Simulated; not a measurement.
# SnSe4Cu2Hg, PBE: a self-consistent calculation at fixed positions

Program: an electronic-structure code (development build), plane waves with its own PAW datasets. The cell is strained, with displaced atoms. It was generated, and needn't be a real material.

## Input

Lengths are in Å, energies in eV and positions fractional. Keys for the starting density, mixing and convergence are left out.

```yaml
crystal:
  lattice:
    - [-0.000676, 5.833754, 0.01382]
    - [5.837543, -0.000676, 0.006759]
    - [2.911813, 2.903003, -5.714852]
  atoms:
    - { symbol: Sn, position: [0.511964, 0.499545, 0.992547] }
    - { symbol: Se, position: [0.411288, 0.393992, 0.72506] }
    - { symbol: Se, position: [0.616399, 0.122692, 0.274661] }
    - { symbol: Se, position: [0.874952, 0.873511, 0.725442] }
    - { symbol: Se, position: [0.107648, 0.590607, 0.287755] }
    - { symbol: Cu, position: [0.758385, 0.250771, 0.494315] }
    - { symbol: Cu, position: [0.243632, 0.760666, 0.500377] }
    - { symbol: Hg, position: [0.992484, 0.994944, 0.006979] }
kpoints:
  mp_grid: { grid: [4, 4, 3], shift: [0.0, 0.0, 0.0] }
magnetization:
  spin_polarized: false
scf:
  occupations: { method: fermi_dirac }
  lower_state_search: "off"
hamiltonian:
  pseudopotentials: { kind: paw }
  xc: pbe
basis:
  ecutwfc: 420
```

## Result

- Free energy: -54966.1933 eV per cell, -6870.7742 eV per atom (its zero depends on the PAW datasets)
- Energy extrapolated to zero smearing: -54966.1823 eV per cell
- Valence electrons: 136
- k-points at the start of the run: 26
- Spin: not polarised

Electrons near each atom are the smooth valence density's integral over a sphere (radii in Å: Sn 1.40, Se 1.40, Cu 1.40, Hg 1.40). The spheres may overlap, only waves up to 11 Å⁻¹ are summed, and the values aren't ionic charges.

| Atom | Electrons |
|---|---|
| Sn 1 | 12.36 |
| Se 2 | 15.12 |
| Se 3 | 15.15 |
| Se 4 | 15.17 |
| Se 5 | 15.11 |
| Cu 6 | 18.70 |
| Cu 7 | 18.53 |
| Hg 8 | 18.60 |

Long-wave Fourier components of the smooth valence density, as its integral over the cell times exp(-iG·r), in electrons:

| h k l | d, Å | Re | Im |
|---|---|---|---|
| 0 0 1 | 5.725 | -16.0 | -0.57 |
| 1 0 0 | 5.208 | 5.74 | 4.65 |
| 0 1 0 | 5.205 | 3.72 | -0.39 |
| 0 1 1 | 5.196 | 1.72 | -0.83 |
| 1 0 1 | 5.188 | 2.31 | -1.65 |
| 1 -1 0 | 4.127 | -7.24 | -2.16 |
| 1 1 1 | 4.126 | -7.04 | 1.48 |
| 1 1 0 | 3.355 | 52.2 | 44.4 |
| 1 -1 -1 | 3.350 | 51.5 | -45.5 |
| 1 -1 1 | 3.345 | 55.8 | 46.3 |
| 1 1 2 | 3.339 | 51.5 | -45.6 |
| 1 0 -1 | 3.201 | 3.62 | 4.33 |
| 0 1 -1 | 3.198 | 8.36 | 0.72 |
| 0 1 2 | 3.191 | 8.32 | -2.05 |

This state isn't known to be the ground state.
